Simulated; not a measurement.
# F2S2Ce2, PBE: a self-consistent calculation at fixed positions

Program: an electronic-structure code (development build), plane waves with its own PAW datasets. The cell matches entry 1525884 of the Crystallography Open Database, at 1.006 times its volume per atom.

## Input

Lengths are in Å, energies in eV and positions fractional. Keys for the starting density, mixing and convergence are left out.

```yaml
crystal:
  lattice:
    - [4.000164, 0.0, 0.0]
    - [0.0, 4.000164, 0.0]
    - [0.0, 0.0, 6.96203]
  atoms:
    - { symbol: F, position: [0.75, 0.25, 0.0] }
    - { symbol: F, position: [0.25, 0.75, 0.0] }
    - { symbol: S, position: [0.25, 0.25, 0.648] }
    - { symbol: S, position: [0.75, 0.75, 0.352] }
    - { symbol: Ce, position: [0.25, 0.25, 0.2316] }
    - { symbol: Ce, position: [0.75, 0.75, 0.7684] }
kpoints:
  mp_grid: { grid: [5, 5, 3], shift: [0.5, 0.5, 0.0] }
magnetization:
  spin_polarized: false
scf:
  occupations: { method: fermi_dirac }
  lower_state_search: "off"
hamiltonian:
  pseudopotentials: { kind: paw }
  xc: pbe
basis:
  ecutwfc: 420
```

## Result

- Free energy: -16584.0367 eV per cell, -2764.0061 eV per atom (its zero depends on the PAW datasets)
- Energy extrapolated to zero smearing: -16583.7504 eV per cell
- Valence electrons: 50
- k-points at the start of the run: 12
- Spin: not polarised

Electrons near each atom are the smooth valence density's integral over a sphere (radii in Å: F 0.96, S 1.32, Ce 1.40). The spheres may overlap, only waves up to 11 Å⁻¹ are summed, and the values aren't ionic charges.

| Atom | Electrons |
|---|---|
| F 1 | 6.71 |
| F 2 | 6.71 |
| S 3 | 5.40 |
| S 4 | 5.40 |
| Ce 5 | 9.23 |
| Ce 6 | 9.23 |

Long-wave Fourier components of the smooth valence density, as its integral over the cell times exp(-iG·r), in electrons:

| h k l | d, Å | Re | Im |
|---|---|---|---|
| 0 0 1 | 6.962 | 9.30 | 0.00 |
| 0 0 2 | 3.481 | -1.39 | 0.00 |
| 0 1 1 | 3.468 | -5.89 | 0.00 |
| 0 1 -1 | 3.468 | 5.89 | 0.00 |
| 1 0 1 | 3.468 | -5.89 | 0.00 |
| 1 0 -1 | 3.468 | 5.89 | 0.00 |
| 1 1 0 | 2.829 | -2.46 | 0.00 |
| 1 -1 0 | 2.829 | 2.46 | 0.00 |
| 0 1 2 | 2.626 | -5.52 | 0.00 |
| 0 1 -2 | 2.626 | 5.52 | 0.00 |
| 1 0 2 | 2.626 | -5.52 | 0.00 |
| 1 0 -2 | 2.626 | 5.52 | 0.00 |
| 1 1 1 | 2.620 | 11.7 | 0.00 |
| 1 1 -1 | 2.620 | 11.7 | 0.00 |

This state isn't known to be the ground state.
